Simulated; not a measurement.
# Cs2Y2As2Se6, a composed functional: a self-consistent calculation at fixed positions

Program: an electronic-structure code (development build), plane waves with its own PAW datasets. The cell is a known structure type with other elements put in, then strained and with its atoms displaced. It was generated, and needn't be a real material.

## Input

Lengths are in Å, energies in eV and positions fractional. Keys for the starting density, mixing and convergence are left out.

```yaml
crystal:
  lattice:
    - [4.2204, -0.000639, 0.004048]
    - [2.111393, -7.8743, 0.007331]
    - [-0.010566, 0.007424, -11.033823]
  atoms:
    - { symbol: Cs, position: [0.701658, 0.54369, 0.780054] }
    - { symbol: Cs, position: [0.280942, 0.496292, 0.244133] }
    - { symbol: "Y", position: [0.02494, 0.02304, 0.023079] }
    - { symbol: "Y", position: [0.959379, 0.004003, 0.49478] }
    - { symbol: As, position: [0.471604, 0.091837, 0.732541] }
    - { symbol: As, position: [0.586834, 0.882915, 0.246754] }
    - { symbol: Se, position: [0.42864, 0.240084, 0.94284] }
    - { symbol: Se, position: [0.669051, 0.765041, 0.450845] }
    - { symbol: Se, position: [0.58142, 0.78473, 0.067425] }
    - { symbol: Se, position: [0.376733, 0.230342, 0.547553] }
    - { symbol: Se, position: [0.006472, 0.883923, 0.753939] }
    - { symbol: Se, position: [0.936153, 0.116549, 0.252958] }
kpoints:
  mp_grid: { grid: [5, 3, 2], shift: [0.5, 0.0, 0.5] }
magnetization:
  spin_polarized: false
scf:
  occupations: { method: gaussian, width: 0.0199 }
  lower_state_search: "off"
hamiltonian:
  pseudopotentials: { kind: paw }
  xc: { exchange: b88, correlation: none }
basis:
  ecutwfc: 420
```

## Result

- Free energy: -61106.7505 eV per cell, -5092.2292 eV per atom (its zero depends on the PAW datasets)
- Energy extrapolated to zero smearing: -61106.7493 eV per cell
- Valence electrons: 166
- k-points at the start of the run: 15
- Spin: not polarised

Electrons near each atom are the smooth valence density's integral over a sphere (radii in Å: Cs 1.40, Y 1.40, As 1.40, Se 1.40). The spheres may overlap, only waves up to 11 Å⁻¹ are summed, and the values aren't ionic charges.

| Atom | Electrons |
|---|---|
| Cs 1 | 6.68 |
| Cs 2 | 6.70 |
| Y 3 | 8.90 |
| Y 4 | 8.91 |
| As 5 | 14.07 |
| As 6 | 14.34 |
| Se 7 | 15.12 |
| Se 8 | 15.18 |
| Se 9 | 15.40 |
| Se 10 | 15.21 |
| Se 11 | 15.06 |
| Se 12 | 15.13 |

Long-wave Fourier components of the smooth valence density, as its integral over the cell times exp(-iG·r), in electrons:

| h k l | d, Å | Re | Im |
|---|---|---|---|
| 0 0 1 | 11.034 | -0.41 | -3.14 |
| 0 1 0 | 7.874 | 56.3 | 1.64 |
| 0 1 -1 | 6.413 | -16.2 | 0.77 |
| 0 1 1 | 6.405 | 12.4 | -0.92 |
| 0 0 2 | 5.517 | -6.23 | -3.15 |
| 0 1 -2 | 4.521 | -11.0 | 1.05 |
| 0 1 2 | 4.515 | -8.26 | -12.2 |
| 1 1 0 | 4.077 | -22.7 | 10.3 |
| 1 0 0 | 4.076 | -24.1 | 12.0 |
| 0 2 0 | 3.937 | -18.6 | -0.42 |
| 1 1 -1 | 3.827 | 29.3 | -3.99 |
| 1 0 -1 | 3.825 | -20.3 | -1.11 |
| 1 0 1 | 3.822 | 9.82 | -5.79 |
| 1 1 1 | 3.821 | -13.8 | -6.62 |

This state isn't known to be the ground state.
